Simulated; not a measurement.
# Cr2Re4, a composed functional: a self-consistent calculation at fixed positions

Program: an electronic-structure code (development build), plane waves with its own PAW datasets. The cell is a known structure type with other elements put in, at an estimated volume. It was generated, and needn't be a real material.

## Input

Lengths are in Å, energies in eV and positions fractional. Keys for the starting density, mixing and convergence are left out.

```yaml
crystal:
  lattice:
    - [4.96761, 0.0, 0.0]
    - [0.0, 5.665095, 0.0]
    - [0.0, 0.0, 2.696232]
  atoms:
    - { symbol: Cr, position: [0.0, 0.0, 0.0] }
    - { symbol: Cr, position: [0.5, 0.5, 0.5] }
    - { symbol: Re, position: [0.1764, 0.3638, 0.0] }
    - { symbol: Re, position: [0.8236, 0.6362, 0.0] }
    - { symbol: Re, position: [0.6764, 0.1362, 0.5] }
    - { symbol: Re, position: [0.3236, 0.8638, 0.5] }
kpoints:
  mp_grid: { grid: [3, 2, 5], shift: [0, 0, 0] }
magnetization:
  spin_polarized: false
scf:
  occupations: { method: fermi_dirac }
hamiltonian:
  pseudopotentials: { kind: paw }
  xc:
    exchange: pbe
    correlation: pbe
    exx: { coeff: 0.279, omega: 0.189 }
basis:
  ecutwfc: 420
```

## Result

The hybrid ran on the mesh above. Its free energy and density were then corrected to a 4×3×7 mesh, by adding the change that a PBE run showed between the two meshes.

- Free energy: -50218.2575 eV per cell, -8369.7096 eV per atom (its zero depends on the PAW datasets)
- Valence electrons: 88
- k-points at the start of the run: 12
- Spin: not polarised

Electrons near each atom are the smooth valence density's integral over a sphere (radii in Å: Cr 1.40, Re 1.40). The spheres may overlap, only waves up to 11 Å⁻¹ are summed, and the values aren't ionic charges.

| Atom | Electrons |
|---|---|
| Cr 1 | 15.68 |
| Cr 2 | 15.68 |
| Re 3 | 14.51 |
| Re 4 | 14.51 |
| Re 5 | 14.51 |
| Re 6 | 14.51 |

Long-wave Fourier components of the smooth valence density, as its integral over the cell times exp(-iG·r), in electrons:

| h k l | d, Å | Re | Im |
|---|---|---|---|
| 1 1 0 | 3.735 | 9.68 | 0.00 |
| 1 -1 0 | 3.735 | 9.68 | 0.00 |
| 0 2 0 | 2.833 | 14.0 | 0.00 |
| 2 0 0 | 2.484 | 0.71 | 0.00 |
| 1 2 0 | 2.461 | 22.9 | 0.00 |
| 1 -2 0 | 2.461 | -22.9 | 0.00 |
| 0 1 1 | 2.435 | -0.55 | 0.00 |
| 0 1 -1 | 2.435 | -0.55 | 0.00 |
| 1 0 1 | 2.370 | 26.6 | 0.00 |
| 1 0 -1 | 2.370 | 26.6 | 0.00 |
| 2 1 0 | 2.275 | -13.7 | 0.00 |
| 2 -1 0 | 2.275 | 13.7 | 0.00 |
| 1 1 1 | 2.186 | -14.4 | 0.00 |
| 1 1 -1 | 2.186 | -14.4 | 0.00 |

This state isn't known to be the ground state.
